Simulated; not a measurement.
# Rb2NaCrSi6, r2SCAN +U: a self-consistent calculation at fixed positions

Program: an electronic-structure code (development build), plane waves with its own PAW datasets. The cell is a known structure type with other elements put in, at an estimated volume. It was generated, and needn't be a real material.

## Input

Lengths are in Å, energies in eV and positions fractional. Keys for the starting density, mixing and convergence are left out.

```yaml
crystal:
  lattice:
    - [0.0, 4.380293, 4.380293]
    - [4.380293, 0.0, 4.380293]
    - [4.380293, 4.380293, 0.0]
  atoms:
    - { symbol: Rb, position: [0.25, 0.25, 0.25] }
    - { symbol: Rb, position: [0.75, 0.75, 0.75] }
    - { symbol: Na, position: [0.5, 0.5, 0.5] }
    - { symbol: Cr, position: [0.0, 0.0, 0.0] }
    - { symbol: Si, position: [0.77, 0.23, 0.23] }
    - { symbol: Si, position: [0.23, 0.77, 0.23] }
    - { symbol: Si, position: [0.23, 0.77, 0.77] }
    - { symbol: Si, position: [0.77, 0.23, 0.77] }
    - { symbol: Si, position: [0.23, 0.23, 0.77] }
    - { symbol: Si, position: [0.77, 0.77, 0.23] }
kpoints:
  mp_grid: { grid: [4, 4, 4], shift: [0.0, 0.0, 0.0] }
magnetization:
  spin_polarized: false
scf:
  occupations: { method: fermi_dirac, width: 0.0464 }
  lower_state_search: "off"
hamiltonian:
  pseudopotentials: { kind: paw }
  xc: r2scan
  hubbard:
    projectors: all-electron-ortho-atomic
    sites: [{ species: Cr, l: d, u_eff: 3.43 }]
basis:
  ecutwfc: 500
```

## Result

- Free energy: -15243.7470 eV per cell, -1524.3747 eV per atom (its zero depends on the PAW datasets)
- Energy extrapolated to zero smearing: -15243.7257 eV per cell
- Valence electrons: 65
- k-points at the start of the run: 8
- Spin: not polarised

Electrons near each atom are the smooth valence density's integral over a sphere (radii in Å: Rb 1.40, Na 1.40, Cr 1.40, Si 1.40). The spheres may overlap, only waves up to 11 Å⁻¹ are summed, and the values aren't ionic charges.

| Atom | Electrons |
|---|---|
| Rb 1 | 7.70 |
| Rb 2 | 7.70 |
| Na 3 | 9.35 |
| Cr 4 | 15.76 |
| Si 5 | 3.65 |
| Si 6 | 3.65 |
| Si 7 | 3.65 |
| Si 8 | 3.65 |
| Si 9 | 3.65 |
| Si 10 | 3.65 |

Eigenvalues of the Hubbard occupation matrices (for one spin):

- Cr 4 3d: 0.50 0.50 0.50 0.78 0.78

Long-wave Fourier components of the smooth valence density, as its integral over the cell times exp(-iG·r), in electrons:

| h k l | d, Å | Re | Im |
|---|---|---|---|
| 0 0 1 | 5.058 | 6.11 | 0.00 |
| 0 1 0 | 5.058 | 6.11 | 0.00 |
| 1 0 0 | 5.058 | 6.11 | 0.00 |
| 1 1 1 | 5.058 | 6.11 | 0.00 |
| 0 1 1 | 4.380 | 11.8 | 0.00 |
| 1 0 1 | 4.380 | 11.8 | 0.00 |
| 1 1 0 | 4.380 | 11.8 | 0.00 |
| 1 2 1 | 3.097 | 23.1 | 0.00 |
| 2 1 1 | 3.097 | 23.1 | 0.00 |
| 0 1 -1 | 3.097 | 23.1 | 0.00 |
| 1 0 -1 | 3.097 | 23.1 | 0.00 |
| 1 1 2 | 3.097 | 23.1 | 0.00 |
| 1 -1 0 | 3.097 | 23.1 | 0.00 |
| 0 1 2 | 2.641 | 2.32 | 0.00 |

This state isn't known to be the ground state.
